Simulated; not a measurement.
# ScSb, PBE: a self-consistent calculation at fixed positions

Program: an electronic-structure code (development build), plane waves with its own PAW datasets. The cell is a known structure type with other elements put in, then strained and with its atoms displaced. It was generated, and needn't be a real material.

## Input

Lengths are in Å, energies in eV and positions fractional. Keys for the starting density, mixing and convergence are left out.

```yaml
crystal:
  lattice:
    - [-0.15901, 2.96143, 2.810506]
    - [2.816822, -0.016582, 2.668078]
    - [2.903378, 2.905558, -0.103138]
  atoms:
    - { symbol: Sc, position: [0.010317, 0.009527, 0.975746] }
    - { symbol: Sb, position: [0.50152, 0.489213, 0.519422] }
kpoints:
  mp_grid: { grid: [5, 6, 5], shift: [0.5, 0.0, 0.5] }
magnetization:
  spin_polarized: false
scf:
  occupations: { method: fermi_dirac }
  lower_state_search: "off"
hamiltonian:
  pseudopotentials: { kind: paw }
  xc: pbe
basis:
  ecutwfc: 420
```

## Result

- Free energy: -8622.0162 eV per cell, -4311.0081 eV per atom (its zero depends on the PAW datasets)
- Energy extrapolated to zero smearing: -8622.0087 eV per cell
- Valence electrons: 26
- k-points at the start of the run: 76
- Spin: not polarised

Electrons near each atom are the smooth valence density's integral over a sphere (radii in Å: Sc 1.40, Sb 1.40). The spheres may overlap, only waves up to 11 Å⁻¹ are summed, and the values aren't ionic charges.

| Atom | Electrons |
|---|---|
| Sc 1 | 9.57 |
| Sb 2 | 13.37 |

Long-wave Fourier components of the smooth valence density, as the integral over the cell of the density times exp(-iG·r), in electrons:

| h k l | d, Å | Re | Im |
|---|---|---|---|
| 1 0 0 | 3.473 | -2.96 | -0.37 |
| 0 0 1 | 3.387 | -2.90 | 2.27 |
| 0 1 0 | 3.246 | -2.80 | -1.06 |
| 1 1 1 | 3.225 | -2.77 | 0.80 |
| 1 0 1 | 2.941 | 14.9 | -0.61 |
| 0 1 1 | 2.931 | 14.9 | 0.10 |
| 1 1 0 | 2.783 | 14.1 | -0.24 |
| 1 0 -1 | 2.110 | 10.4 | -0.24 |
| 1 -1 0 | 2.101 | 10.5 | -0.50 |
| 1 1 2 | 2.052 | 10.1 | -0.35 |
| 2 1 1 | 2.034 | 10.1 | -0.58 |
| 0 1 -1 | 2.009 | 9.75 | 0.24 |
| 1 2 1 | 1.937 | 9.51 | -0.10 |
| 1 -1 -1 | 1.818 | -1.58 | -0.78 |

This state isn't known to be the ground state.
